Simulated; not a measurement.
# B11P12, r2SCAN: a self-consistent calculation at fixed positions

Program: an electronic-structure code (development build), plane waves with its own PAW datasets. The cell is a crystal's, with a point defect. It was generated, and needn't be a real material.

## Input

Lengths are in Å, energies in eV and positions fractional. Keys for the starting density, mixing and convergence are left out.

```yaml
crystal:
  lattice:
    - [0.0, 4.52263489, 4.52263489]
    - [4.52263489, 0.0, 4.52263489]
    - [6.78395234, 6.78395234, 0.0]
  atoms:
    - { symbol: B, position: [0.0, 0.0, 0.333333333] }
    - { symbol: B, position: [0.0, 0.0, 0.666666667] }
    - { symbol: B, position: [0.0, 0.5, 0.0] }
    - { symbol: B, position: [0.0, 0.5, 0.333333333] }
    - { symbol: B, position: [0.0, 0.5, 0.666666667] }
    - { symbol: B, position: [0.5, 0.0, 0.0] }
    - { symbol: B, position: [0.5, 0.0, 0.333333333] }
    - { symbol: B, position: [0.5, 0.0, 0.666666667] }
    - { symbol: B, position: [0.5, 0.5, 0.0] }
    - { symbol: B, position: [0.5, 0.5, 0.333333333] }
    - { symbol: B, position: [0.5, 0.5, 0.666666667] }
    - { symbol: P, position: [0.125018664, 0.125018664, 0.083345776], spin: 0.25 }
    - { symbol: P, position: [0.125, 0.125, 0.416666667] }
    - { symbol: P, position: [0.125018664, 0.125018664, 0.749962672], spin: 0.25 }
    - { symbol: P, position: [0.125018664, 0.624944009, 0.083345776], spin: 0.25 }
    - { symbol: P, position: [0.125, 0.625, 0.416666667] }
    - { symbol: P, position: [0.125, 0.625, 0.75] }
    - { symbol: P, position: [0.624944009, 0.125018664, 0.083345776], spin: 0.25 }
    - { symbol: P, position: [0.625, 0.125, 0.416666667] }
    - { symbol: P, position: [0.625, 0.125, 0.75] }
    - { symbol: P, position: [0.625, 0.625, 0.083333333] }
    - { symbol: P, position: [0.625, 0.625, 0.416666667] }
    - { symbol: P, position: [0.625, 0.625, 0.75] }
kpoints:
  mp_grid: { grid: [4, 4, 3], shift: [0.0, 0.0, 0.5] }
magnetization:
  spin_polarized: true
scf:
  occupations: { method: gaussian, width: 0.0263 }
hamiltonian:
  pseudopotentials: { kind: paw }
  xc: r2scan
basis:
  ecutwfc: 500
total_charge: -2
```

## Result

- Free energy: -10820.5273 eV per cell, -470.4577 eV per atom (its zero depends on the PAW datasets)
- Energy extrapolated to zero smearing: -10820.5273 eV per cell
- Valence electrons: 95
- k-points at the start of the run: 17
- Spin: collinear, with every site's spin moment under 0.01 μB

Electrons near each atom are the smooth valence density's integral over a sphere (radii in Å: B 1.15, P 1.39). The spheres may overlap, only waves up to 11 Å⁻¹ are summed, and the values aren't ionic charges.

| Atom | Electrons |
|---|---|
| B 1 | 3.38 |
| B 2 | 3.38 |
| B 3 | 3.35 |
| B 4 | 3.36 |
| B 5 | 3.37 |
| B 6 | 3.35 |
| B 7 | 3.36 |
| B 8 | 3.37 |
| B 9 | 3.35 |
| B 10 | 3.37 |
| B 11 | 3.37 |
| P 12 | 5.06 |
| P 13 | 5.32 |
| P 14 | 5.11 |
| P 15 | 5.06 |
| P 16 | 5.31 |
| P 17 | 5.31 |
| P 18 | 5.06 |
| P 19 | 5.31 |
| P 20 | 5.31 |
| P 21 | 5.30 |
| P 22 | 5.30 |
| P 23 | 5.30 |

Long-wave Fourier components of the smooth valence density, as its integral over the cell times exp(-iG·r), in electrons:

| h k l | d, Å | Re | Im |
|---|---|---|---|
| 0 0 1 | 7.833 | -2.47 | -0.03 |
| 1 1 1 | 5.539 | -2.17 | 0.06 |
| 0 1 1 | 5.222 | -2.20 | 0.00 |
| 1 0 1 | 5.222 | -2.20 | 0.00 |
| 0 1 0 | 5.222 | -2.00 | -0.16 |
| 1 0 0 | 5.222 | -2.00 | -0.16 |
| 1 1 2 | 4.523 | -1.95 | 0.14 |
| 1 1 0 | 4.523 | -2.07 | -0.03 |
| 0 0 2 | 3.917 | -1.71 | -0.23 |
| 0 1 2 | 3.800 | -1.86 | 0.00 |
| 1 0 2 | 3.800 | -1.86 | 0.00 |
| 0 1 -1 | 3.800 | -1.76 | -0.04 |
| 1 0 -1 | 3.800 | -1.76 | -0.04 |
| 1 1 3 | 3.198 | -1.40 | -0.01 |

This state isn't known to be the ground state.
